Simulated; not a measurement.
# B2Tm, PBE: a self-consistent calculation at fixed positions

Program: an electronic-structure code (development build), plane waves with its own PAW datasets. The cell is a known structure type with other elements put in, at an estimated volume. It was generated, and needn't be a real material.

## Input

Lengths are in Å, energies in eV and positions fractional. Keys for the starting density, mixing and convergence are left out.

```yaml
crystal:
  lattice:
    - [1.61893, 2.804065, 0.0]
    - [-1.61893, 2.804065, 0.0]
    - [0.0, 0.0, 3.844409]
  atoms:
    - { symbol: B, position: [0.3333, 0.3334, 0.5] }
    - { symbol: B, position: [0.6666, 0.6667, 0.5] }
    - { symbol: Tm, position: [0.0, 0.0, 0.0] }
kpoints:
  mp_grid: { grid: [6, 6, 5], shift: [0.0, 0.0, 0.5] }
magnetization:
  spin_polarized: false
scf:
  occupations: { method: cold, width: 0.0681 }
  lower_state_search: "off"
hamiltonian:
  pseudopotentials: { kind: paw }
  xc: pbe
basis:
  ecutwfc: 420
```

## Result

- Free energy: -13224.2974 eV per cell, -4408.0991 eV per atom (its zero depends on the PAW datasets)
- Energy extrapolated to zero smearing: -13224.3069 eV per cell
- Valence electrons: 29
- k-points at the start of the run: 39
- Spin: not polarised

Electrons near each atom are the smooth valence density's integral over a sphere (radii in Å: B 1.15, Tm 1.40). The spheres may overlap, only waves up to 11 Å⁻¹ are summed, and the values aren't ionic charges.

| Atom | Electrons |
|---|---|
| B 1 | 2.96 |
| B 2 | 2.96 |
| Tm 3 | 21.15 |

Long-wave Fourier components of the smooth valence density, as its integral over the cell times exp(-iG·r), in electrons:

| h k l | d, Å | Re | Im |
|---|---|---|---|
| 0 0 1 | 3.844 | 14.0 | 0.00 |
| 0 1 0 | 2.804 | 13.8 | 0.00 |
| 1 0 0 | 2.804 | 13.8 | 0.00 |
| 1 1 0 | 2.804 | 13.8 | 0.00 |
| 0 1 1 | 2.265 | 13.7 | 0.00 |
| 0 1 -1 | 2.265 | 13.7 | 0.00 |
| 1 0 1 | 2.265 | 13.7 | 0.00 |
| 1 0 -1 | 2.265 | 13.7 | 0.00 |
| 1 1 1 | 2.265 | 13.7 | 0.00 |
| 1 1 -1 | 2.265 | 13.7 | 0.00 |
| 0 0 2 | 1.922 | 11.8 | 0.00 |
| 1 -1 0 | 1.619 | 9.21 | 0.00 |
| 1 2 0 | 1.619 | 9.21 | 0.00 |
| 2 1 0 | 1.619 | 9.21 | 0.00 |

This state isn't known to be the ground state.
